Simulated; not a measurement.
# O3PbTi, a composed functional: a self-consistent calculation at fixed positions

Program: an electronic-structure code (development build), plane waves with its own PAW datasets. The cell matches entry 1521255 of the Crystallography Open Database, at 0.979 times its volume per atom.

## Input

Lengths are in Å, energies in eV and positions fractional. Keys for the starting density, mixing and convergence are left out.

```yaml
crystal:
  lattice:
    - [3.87673408, 0.0, 0.0]
    - [0.0, 3.87673408, 0.0]
    - [0.0, 0.0, 4.10602733]
  atoms:
    - { symbol: O, position: [0.5, 0.0, 0.613] }
    - { symbol: O, position: [0.0, 0.5, 0.613] }
    - { symbol: O, position: [0.5, 0.5, 0.1339] }
    - { symbol: Pb, position: [0.0, 0.0, 0.0] }
    - { symbol: Ti, position: [0.5, 0.5, 0.5281] }
kpoints:
  mp_grid: { grid: [5, 5, 5], shift: [0.0, 0.0, 0.0] }
magnetization:
  spin_polarized: false
scf:
  occupations: { method: fermi_dirac }
  lower_state_search: "off"
hamiltonian:
  pseudopotentials: { kind: paw }
  xc: { exchange: rpbe, correlation: lyp }
basis:
  ecutwfc: 420
```

## Result

- Free energy: -16124.5287 eV per cell, -3224.9057 eV per atom (its zero depends on the PAW datasets)
- Energy extrapolated to zero smearing: -16124.5287 eV per cell
- Valence electrons: 44
- k-points at the start of the run: 18
- Spin: not polarised

Electrons near each atom are the smooth valence density's integral over a sphere (radii in Å: O 0.95, Pb 1.40, Ti 1.40). The spheres may overlap, only waves up to 11 Å⁻¹ are summed, and the values aren't ionic charges.

| Atom | Electrons |
|---|---|
| O 1 | 5.76 |
| O 2 | 5.76 |
| O 3 | 5.86 |
| Pb 4 | 11.87 |
| Ti 5 | 12.66 |

Long-wave Fourier components of the smooth valence density, as its integral over the cell times exp(-iG·r), in electrons:

| h k l | d, Å | Re | Im |
|---|---|---|---|
| 0 0 1 | 4.106 | -3.55 | 4.42 |
| 0 1 0 | 3.877 | -4.37 | 0.00 |
| 1 0 0 | 3.877 | -4.37 | 0.00 |
| 0 1 1 | 2.819 | 10.9 | 2.01 |
| 0 1 -1 | 2.819 | 10.9 | -2.01 |
| 1 0 1 | 2.819 | 10.9 | 2.01 |
| 1 0 -1 | 2.819 | 10.9 | -2.01 |
| 1 1 0 | 2.741 | 9.19 | 0.00 |
| 1 -1 0 | 2.741 | 9.19 | 0.00 |
| 1 1 1 | 2.280 | 7.65 | -6.47 |
| 1 1 -1 | 2.280 | 7.65 | 6.47 |
| 1 -1 1 | 2.280 | 7.65 | -6.47 |
| 1 -1 -1 | 2.280 | 7.65 | 6.47 |
| 0 0 2 | 2.053 | 9.68 | -11.2 |

This state isn't known to be the ground state.
